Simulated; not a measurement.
# Hf2O4, r2SCAN: a self-consistent calculation at fixed positions

Program: an electronic-structure code (development build), plane waves with its own PAW datasets. The cell is strained, with displaced atoms. It was generated, and needn't be a real material.

## Input

Lengths are in Å, energies in eV and positions fractional. Keys for the starting density, mixing and convergence are left out.

```yaml
crystal:
  lattice:
    - [-2.419614, 5.187076, 2.495163]
    - [2.546611, 0.052601, 2.516956]
    - [2.610079, 2.694204, -0.010867]
  atoms:
    - { symbol: Hf, position: [0.000673, 0.995463, 0.021998] }
    - { symbol: Hf, position: [0.503454, 0.488126, 0.03492] }
    - { symbol: O, position: [0.120423, 0.371826, 0.283822] }
    - { symbol: O, position: [0.629908, 0.861717, 0.28466] }
    - { symbol: O, position: [0.376865, 0.098406, 0.758531] }
    - { symbol: O, position: [0.903041, 0.648884, 0.717123] }
kpoints:
  mp_grid: { grid: [3, 6, 6], shift: [0.0, 0.5, 0.0] }
magnetization:
  spin_polarized: false
scf:
  occupations: { method: methfessel_paxton, width: 0.0525 }
  lower_state_search: "off"
hamiltonian:
  pseudopotentials: { kind: paw }
  xc: r2scan
basis:
  ecutwfc: 500
```

## Result

- Free energy: -33751.7732 eV per cell, -5625.2955 eV per atom (its zero depends on the PAW datasets)
- Energy extrapolated to zero smearing: -33751.7732 eV per cell
- Valence electrons: 76
- k-points at the start of the run: 54
- Spin: not polarised

Electrons near each atom are the smooth valence density's integral over a sphere (radii in Å: Hf 1.40, O 0.95). The spheres may overlap, only waves up to 11 Å⁻¹ are summed, and the values aren't ionic charges.

| Atom | Electrons |
|---|---|
| Hf 1 | 24.09 |
| Hf 2 | 23.91 |
| O 3 | 5.83 |
| O 4 | 5.83 |
| O 5 | 5.83 |
| O 6 | 5.83 |

Long-wave Fourier components of the smooth valence density, as its integral over the cell times exp(-iG·r), in electrons:

| h k l | d, Å | Re | Im |
|---|---|---|---|
| 1 0 0 | 5.807 | 0.89 | -0.10 |
| 1 0 1 | 3.199 | 0.18 | 1.16 |
| 0 1 1 | 3.113 | 0.10 | 0.95 |
| 0 1 0 | 3.044 | 0.86 | 0.44 |
| 0 0 1 | 3.015 | 31.5 | -6.05 |
| 1 1 1 | 2.998 | 35.7 | -4.90 |
| 1 -1 0 | 2.920 | 33.5 | -2.15 |
| 2 0 0 | 2.904 | 35.5 | -1.14 |
| 2 0 1 | 2.628 | 14.4 | -3.69 |
| 1 -1 -1 | 2.544 | 14.6 | 3.67 |
| 1 1 0 | 2.517 | 14.7 | 1.45 |
| 2 1 1 | 2.366 | -1.07 | 0.29 |
| 1 0 -1 | 2.347 | -1.27 | -1.69 |
| 2 -1 0 | 2.319 | -0.37 | 1.64 |

This state isn't known to be the ground state.
